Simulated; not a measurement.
# Co2Si6V2, a composed functional: a self-consistent calculation at fixed positions

Program: an electronic-structure code (development build), plane waves with its own PAW datasets. The cell is a known structure type with other elements put in, then strained and with its atoms displaced. It was generated, and needn't be a real material.

## Input

Lengths are in Å, energies in eV and positions fractional. Keys for the starting density, mixing and convergence are left out.

```yaml
crystal:
  lattice:
    - [3.580587, -0.053082, 0.01221]
    - [1.943515, -10.018653, -0.131736]
    - [-0.011969, -0.046811, -3.490142]
  atoms:
    - { symbol: Co, position: [0.182499, 0.591003, 0.748114] }
    - { symbol: Co, position: [0.772303, 0.398809, 0.223358] }
    - { symbol: Si, position: [0.635646, 0.695084, 0.733977] }
    - { symbol: Si, position: [0.340352, 0.283468, 0.237001] }
    - { symbol: V, position: [0.875973, 0.126274, 0.783883] }
    - { symbol: V, position: [0.085036, 0.863406, 0.264531] }
    - { symbol: Si, position: [0.335869, 0.364552, 0.709443] }
    - { symbol: Si, position: [0.687456, 0.644848, 0.234514] }
    - { symbol: Si, position: [0.540666, 0.942354, 0.754835] }
    - { symbol: Si, position: [0.481051, 0.055651, 0.252998] }
kpoints:
  mp_grid: { grid: [5, 2, 5], shift: [0.0, 0.5, 0.0] }
magnetization:
  spin_polarized: false
scf:
  occupations: { method: fermi_dirac, width: 0.0458 }
  lower_state_search: "off"
hamiltonian:
  pseudopotentials: { kind: paw }
  xc: { exchange: r2scan, correlation: pbesol }
basis:
  ecutwfc: 500
```

## Result

- Free energy: -19948.8844 eV per cell, -1994.8884 eV per atom (its zero depends on the PAW datasets)
- Energy extrapolated to zero smearing: -19948.8573 eV per cell
- Valence electrons: 84
- k-points at the start of the run: 25
- Spin: not polarised

Electrons near each atom are the smooth valence density's integral over a sphere (radii in Å: Co 1.39, Si 1.40, V 1.40). The spheres may overlap, only waves up to 11 Å⁻¹ are summed, and the values aren't ionic charges.

| Atom | Electrons |
|---|---|
| Co 1 | 17.42 |
| Co 2 | 17.26 |
| Si 3 | 5.33 |
| Si 4 | 5.01 |
| V 5 | 12.31 |
| V 6 | 12.18 |
| Si 7 | 4.57 |
| Si 8 | 4.75 |
| Si 9 | 4.36 |
| Si 10 | 4.49 |

Long-wave Fourier components of the smooth valence density, as its integral over the cell times exp(-iG·r), in electrons:

| h k l | d, Å | Re | Im |
|---|---|---|---|
| 0 1 0 | 9.986 | -10.2 | -0.28 |
| 0 2 0 | 4.993 | 7.64 | 0.08 |
| 1 1 0 | 3.542 | 20.1 | 4.45 |
| 1 0 0 | 3.505 | 15.4 | 3.11 |
| 0 0 1 | 3.489 | 2.94 | -0.01 |
| 0 3 0 | 3.329 | -1.24 | -0.51 |
| 0 1 1 | 3.322 | -4.33 | -3.80 |
| 0 1 -1 | 3.266 | 3.07 | -2.62 |
| 1 2 0 | 3.193 | -8.18 | -2.16 |
| 1 -1 0 | 3.113 | -15.7 | -1.97 |
| 0 2 1 | 2.897 | 37.6 | 2.26 |
| 0 2 -1 | 2.824 | -35.8 | -3.44 |
| 1 3 0 | 2.707 | 17.5 | 5.28 |
| 1 -2 0 | 2.626 | 11.3 | 1.30 |

This state isn't known to be the ground state.
